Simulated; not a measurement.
# O6Tm4, r2SCAN: a self-consistent calculation at fixed positions

Program: an electronic-structure code (development build), plane waves with its own PAW datasets. The cell is a known structure type with other elements put in, at an estimated volume. It was generated, and needn't be a real material.

## Input

Lengths are in Å, energies in eV and positions fractional. Keys for the starting density, mixing and convergence are left out.

```yaml
crystal:
  lattice:
    - [3.79965428, 0.0, 5.89441151]
    - [-1.89982763, 3.29059989, 0.0]
    - [3.79965428, 0.0, -5.89441151]
  atoms:
    - { symbol: O, position: [0.48165, 0.6667, 0.85165], spin: 0.0 }
    - { symbol: O, position: [0.98165, 0.6667, 0.35165], spin: 0.0 }
    - { symbol: O, position: [0.01835, 0.3333, 0.64835], spin: 0.0 }
    - { symbol: O, position: [0.51835, 0.3333, 0.14835], spin: 0.0 }
    - { symbol: O, position: [0.0, 0.0, 0.0], spin: 0.0 }
    - { symbol: O, position: [0.5, 0.0, 0.5], spin: 0.0 }
    - { symbol: Tm, position: [0.28415, 0.6667, 0.04915], spin: 2.0 }
    - { symbol: Tm, position: [0.78415, 0.6667, 0.54915], spin: -2.0 }
    - { symbol: Tm, position: [0.21585, 0.3333, 0.45085], spin: 2.0 }
    - { symbol: Tm, position: [0.71585, 0.3333, 0.95085], spin: -2.0 }
kpoints:
  mp_grid: { grid: [3, 6, 3], shift: [0.5, 0.0, 0.5] }
magnetization:
  spin_polarized: true
scf:
  occupations: { method: fermi_dirac }
hamiltonian:
  pseudopotentials: { kind: paw }
  xc: r2scan
basis:
  ecutwfc: 500
```

## Result

- Free energy: -55121.7073 eV per cell, -5512.1707 eV per atom (its zero depends on the PAW datasets)
- Energy extrapolated to zero smearing: -55121.7026 eV per cell
- Valence electrons: 128
- k-points at the start of the run: 28
- Spin: collinear
- Total spin moment of the cell: about 0.0 μB

Electrons near each atom are the smooth valence density's integral over a sphere (radii in Å: O 0.95, Tm 1.40). The spheres may overlap, only waves up to 11 Å⁻¹ are summed, and the values aren't ionic charges. The spin moments are the program's own, from other spheres that don't overlap.

| Atom | Electrons | Spin moment, μB |
|---|---|---|
| O 1 | 5.69 | 0.00 |
| O 2 | 5.69 | 0.00 |
| O 3 | 5.69 | 0.00 |
| O 4 | 5.69 | 0.00 |
| O 5 | 5.62 | 0.00 |
| O 6 | 5.62 | 0.00 |
| Tm 7 | 20.70 | 1.92 |
| Tm 8 | 20.70 | -1.92 |
| Tm 9 | 20.70 | 1.92 |
| Tm 10 | 20.70 | -1.92 |

Long-wave Fourier components of the smooth valence density, as its integral over the cell times exp(-iG·r), in electrons:

| h k l | d, Å | Re | Im |
|---|---|---|---|
| 1 0 -1 | 5.894 | 3.20 | 0.00 |
| 0 1 0 | 3.291 | -32.8 | 0.00 |
| 1 -1 1 | 3.291 | -32.9 | 0.00 |
| 1 0 1 | 3.291 | -32.8 | 0.00 |
| 2 0 -2 | 2.947 | -53.0 | 0.00 |
| 1 1 -1 | 2.873 | 53.3 | 0.00 |
| 1 -1 -1 | 2.873 | -29.0 | 0.00 |
| 0 1 -2 | 2.873 | -29.0 | 0.00 |
| 2 -1 0 | 2.873 | 53.3 | 0.00 |
| 0 0 2 | 2.873 | 53.3 | 0.00 |
| 2 0 0 | 2.873 | -29.0 | 0.00 |
| 2 1 -2 | 2.195 | 52.1 | 0.00 |
| 2 -1 -2 | 2.195 | 11.8 | 0.00 |
| 1 1 -3 | 2.195 | 11.8 | 0.00 |

This state isn't known to be the ground state. An open f shell has many self-consistent states, and a run often ends in a higher one.
